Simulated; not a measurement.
# Cs2Er2Zn2Te6, PBE: a self-consistent calculation at fixed positions

Program: an electronic-structure code (development build), plane waves with its own PAW datasets. The cell is strained, with displaced atoms. It was generated, and needn't be a real material.

## Input

Lengths are in Å, energies in eV and positions fractional. Keys for the starting density, mixing and convergence are left out.

```yaml
crystal:
  lattice:
    - [4.296335, 0.016463, 0.087293]
    - [2.116631, -8.150244, 0.039984]
    - [-0.230905, -0.005057, -11.256223]
  atoms:
    - { symbol: Cs, position: [0.751624, 0.512969, 0.754911] }
    - { symbol: Cs, position: [0.25764, 0.486958, 0.255161] }
    - { symbol: Er, position: [0.996139, 0.996889, 0.999107] }
    - { symbol: Er, position: [0.021853, 0.000863, 0.505183] }
    - { symbol: Zn, position: [0.466477, 0.083091, 0.750726] }
    - { symbol: Zn, position: [0.531364, 0.924152, 0.24464] }
    - { symbol: Te, position: [0.383288, 0.233663, 0.938752] }
    - { symbol: Te, position: [0.633693, 0.756885, 0.447777] }
    - { symbol: Te, position: [0.613196, 0.757958, 0.051689] }
    - { symbol: Te, position: [0.378976, 0.249494, 0.556096] }
    - { symbol: Te, position: [0.060195, 0.884224, 0.750665] }
    - { symbol: Te, position: [0.943573, 0.118549, 0.246602] }
kpoints:
  mp_grid: { grid: [4, 3, 2], shift: [0.0, 0.5, 0.0] }
magnetization:
  spin_polarized: false
scf:
  occupations: { method: fermi_dirac }
  lower_state_search: "off"
hamiltonian:
  pseudopotentials: { kind: paw }
  xc: pbe
basis:
  ecutwfc: 420
```

## Result

- Free energy: -84043.1106 eV per cell, -7003.5926 eV per atom (its zero depends on the PAW datasets)
- Energy extrapolated to zero smearing: -84042.5334 eV per cell
- Valence electrons: 182
- k-points at the start of the run: 14
- Spin: not polarised

Electrons near each atom are the smooth valence density's integral over a sphere (radii in Å: Cs 1.40, Er 1.40, Zn 1.40, Te 1.40). The spheres may overlap, only waves up to 11 Å⁻¹ are summed, and the values aren't ionic charges.

| Atom | Electrons |
|---|---|
| Cs 1 | 6.70 |
| Cs 2 | 6.70 |
| Er 3 | 20.08 |
| Er 4 | 20.04 |
| Zn 5 | 11.42 |
| Zn 6 | 11.32 |
| Te 7 | 14.28 |
| Te 8 | 14.21 |
| Te 9 | 14.25 |
| Te 10 | 14.23 |
| Te 11 | 14.27 |
| Te 12 | 14.26 |

Long-wave Fourier components of the smooth valence density, as its integral over the cell times exp(-iG·r), in electrons:

| h k l | d, Å | Re | Im |
|---|---|---|---|
| 0 0 1 | 11.249 | 0.66 | 2.03 |
| 0 1 0 | 8.158 | 70.4 | -0.30 |
| 0 1 1 | 6.606 | 11.7 | 1.57 |
| 0 1 -1 | 6.602 | -7.60 | -0.08 |
| 0 0 2 | 5.625 | 18.9 | -0.59 |
| 0 1 2 | 4.632 | 12.7 | 0.56 |
| 0 1 -2 | 4.629 | 11.8 | 3.88 |
| 1 0 0 | 4.160 | 2.80 | -1.87 |
| 1 1 0 | 4.144 | 2.72 | -1.43 |
| 0 2 0 | 4.079 | 9.52 | -0.31 |
| 1 0 -1 | 3.953 | -14.9 | 2.45 |
| 1 1 -1 | 3.939 | 16.0 | 0.98 |
| 1 0 1 | 3.852 | 12.8 | 2.41 |
| 1 1 1 | 3.840 | -14.9 | 1.14 |

This state isn't known to be the ground state.
